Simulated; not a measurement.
# Zn18O17C, r2SCAN: a self-consistent calculation at fixed positions

Program: an electronic-structure code (development build), plane waves with its own PAW datasets. The cell is a crystal's, with a point defect. It was generated, and needn't be a real material.

## Input

Lengths are in Å, energies in eV and positions fractional. Keys for the starting density, mixing and convergence are left out.

```yaml
crystal:
  lattice:
    - [9.75078447, 0.0, 0.0]
    - [-4.87539223, 8.44442706, 0.0]
    - [0.0, 0.0, 5.24917231]
  atoms:
    - { symbol: Zn, position: [0.111111111, 0.888888889, 0.0] }
    - { symbol: Zn, position: [0.111111111, 0.222222222, 0.0] }
    - { symbol: Zn, position: [0.11004037, 0.555020185, 0.999416982] }
    - { symbol: Zn, position: [0.444444444, 0.888888889, 0.0] }
    - { symbol: Zn, position: [0.444444444, 0.222222222, 0.0] }
    - { symbol: Zn, position: [0.444444444, 0.555555556, 0.0] }
    - { symbol: Zn, position: [0.777777778, 0.888888889, 0.0] }
    - { symbol: Zn, position: [0.778313148, 0.223292963, 0.999416982] }
    - { symbol: Zn, position: [0.778313148, 0.555020185, 0.999416982] }
    - { symbol: Zn, position: [0.222222222, 0.777777778, 0.5] }
    - { symbol: Zn, position: [0.222222222, 0.111111111, 0.5] }
    - { symbol: Zn, position: [0.222222222, 0.444444444, 0.5] }
    - { symbol: Zn, position: [0.555555556, 0.777777778, 0.5] }
    - { symbol: Zn, position: [0.555555556, 0.111111111, 0.5] }
    - { symbol: Zn, position: [0.555555556, 0.444444444, 0.5] }
    - { symbol: Zn, position: [0.888888889, 0.777777778, 0.5] }
    - { symbol: Zn, position: [0.888888889, 0.111111111, 0.5] }
    - { symbol: Zn, position: [0.888888889, 0.444444444, 0.50181851] }
    - { symbol: O, position: [0.111111111, 0.888888889, 0.379] }
    - { symbol: O, position: [0.111111111, 0.222222222, 0.379] }
    - { symbol: O, position: [0.111111111, 0.555555556, 0.379] }
    - { symbol: O, position: [0.444444444, 0.888888889, 0.379] }
    - { symbol: O, position: [0.444444444, 0.222222222, 0.379] }
    - { symbol: O, position: [0.444444444, 0.555555556, 0.379] }
    - { symbol: O, position: [0.777777778, 0.888888889, 0.379] }
    - { symbol: O, position: [0.777777778, 0.222222222, 0.379] }
    - { symbol: O, position: [0.777777778, 0.555555556, 0.379] }
    - { symbol: O, position: [0.222222222, 0.777777778, 0.879] }
    - { symbol: O, position: [0.222222222, 0.111111111, 0.879] }
    - { symbol: O, position: [0.222222222, 0.444444444, 0.879] }
    - { symbol: O, position: [0.555555556, 0.777777778, 0.879] }
    - { symbol: O, position: [0.555555556, 0.111111111, 0.879] }
    - { symbol: O, position: [0.555555556, 0.444444444, 0.879] }
    - { symbol: O, position: [0.888888889, 0.777777778, 0.879] }
    - { symbol: O, position: [0.888888889, 0.111111111, 0.879] }
    - { symbol: C, position: [0.888888889, 0.444444444, 0.879], spin: 2.0 }
kpoints:
  mp_grid: { grid: [2, 2, 4], shift: [0.0, 0.0, 0.5] }
magnetization:
  spin_polarized: true
scf:
  occupations: { method: fermi_dirac, width: 0.0144 }
hamiltonian:
  pseudopotentials: { kind: paw }
  xc: r2scan
basis:
  ecutwfc: 500
```

## Result

- Free energy: -69786.6179 eV per cell, -1938.5172 eV per atom (its zero depends on the PAW datasets)
- Energy extrapolated to zero smearing: -69786.6178 eV per cell
- Valence electrons: 322
- k-points at the start of the run: 8 (the crystal's symmetry wasn't imposed)
- Spin: collinear

Electrons near each atom are the smooth valence density's integral over a sphere (radii in Å: Zn 1.40, O 0.95, C 1.06). The spheres may overlap, only waves up to 11 Å⁻¹ are summed, and the values aren't ionic charges. The spin moments are the program's own, from other spheres that don't overlap.

| Atom | Electrons | Spin moment, μB |
|---|---|---|
| Zn 1 | 11.76 | 0.00 |
| Zn 2 | 11.76 | 0.00 |
| Zn 3 | 11.86 | 0.06 |
| Zn 4 | 11.77 | 0.01 |
| Zn 5 | 11.76 | 0.00 |
| Zn 6 | 11.77 | 0.01 |
| Zn 7 | 11.76 | 0.01 |
| Zn 8 | 11.81 | 0.08 |
| Zn 9 | 11.81 | 0.08 |
| Zn 10 | 11.77 | 0.00 |
| Zn 11 | 11.77 | 0.00 |
| Zn 12 | 11.77 | 0.00 |
| Zn 13 | 11.77 | 0.00 |
| Zn 14 | 11.76 | 0.00 |
| Zn 15 | 11.76 | 0.00 |
| Zn 16 | 11.76 | 0.00 |
| Zn 17 | 11.76 | 0.00 |
| Zn 18 | 11.84 | 0.06 |
| O 19 | 5.75 | 0.00 |
| O 20 | 5.75 | 0.00 |
| O 21 | 5.74 | 0.06 |
| O 22 | 5.75 | 0.00 |
| O 23 | 5.75 | 0.00 |
| O 24 | 5.75 | 0.00 |
| O 25 | 5.75 | 0.00 |
| O 26 | 5.74 | 0.07 |
| O 27 | 5.74 | 0.07 |
| O 28 | 5.75 | 0.04 |
| O 29 | 5.75 | 0.00 |
| O 30 | 5.75 | 0.04 |
| O 31 | 5.75 | 0.00 |
| O 32 | 5.75 | 0.04 |
| O 33 | 5.75 | 0.04 |
| O 34 | 5.74 | 0.05 |
| O 35 | 5.74 | 0.05 |
| C 36 | 3.72 | 0.74 |

Long-wave Fourier components of the smooth valence density, as its integral over the cell times exp(-iG·r), in electrons:

| h k l | d, Å | Re | Im |
|---|---|---|---|
| 1 0 0 | 8.444 | -1.41 | -1.28 |
| 0 1 0 | 8.444 | 1.78 | 0.60 |
| 1 -1 0 | 8.444 | 1.78 | 0.60 |
| 0 0 1 | 5.249 | -1.54 | -1.18 |
| 1 1 0 | 4.875 | 0.92 | 1.63 |
| 2 -1 0 | 4.875 | 0.92 | 1.63 |
| 1 -2 0 | 4.875 | -1.84 | 0.00 |
| 1 0 1 | 4.458 | -0.25 | -1.96 |
| 1 0 -1 | 4.458 | -1.80 | 0.01 |
| 0 1 1 | 4.458 | 0.90 | 1.60 |
| 0 1 -1 | 4.458 | 1.75 | -0.71 |
| 1 -1 1 | 4.458 | 0.90 | 1.60 |
| 1 -1 -1 | 4.458 | 1.75 | -0.71 |
| 2 0 0 | 4.222 | -0.12 | -1.94 |

This state isn't known to be the ground state.
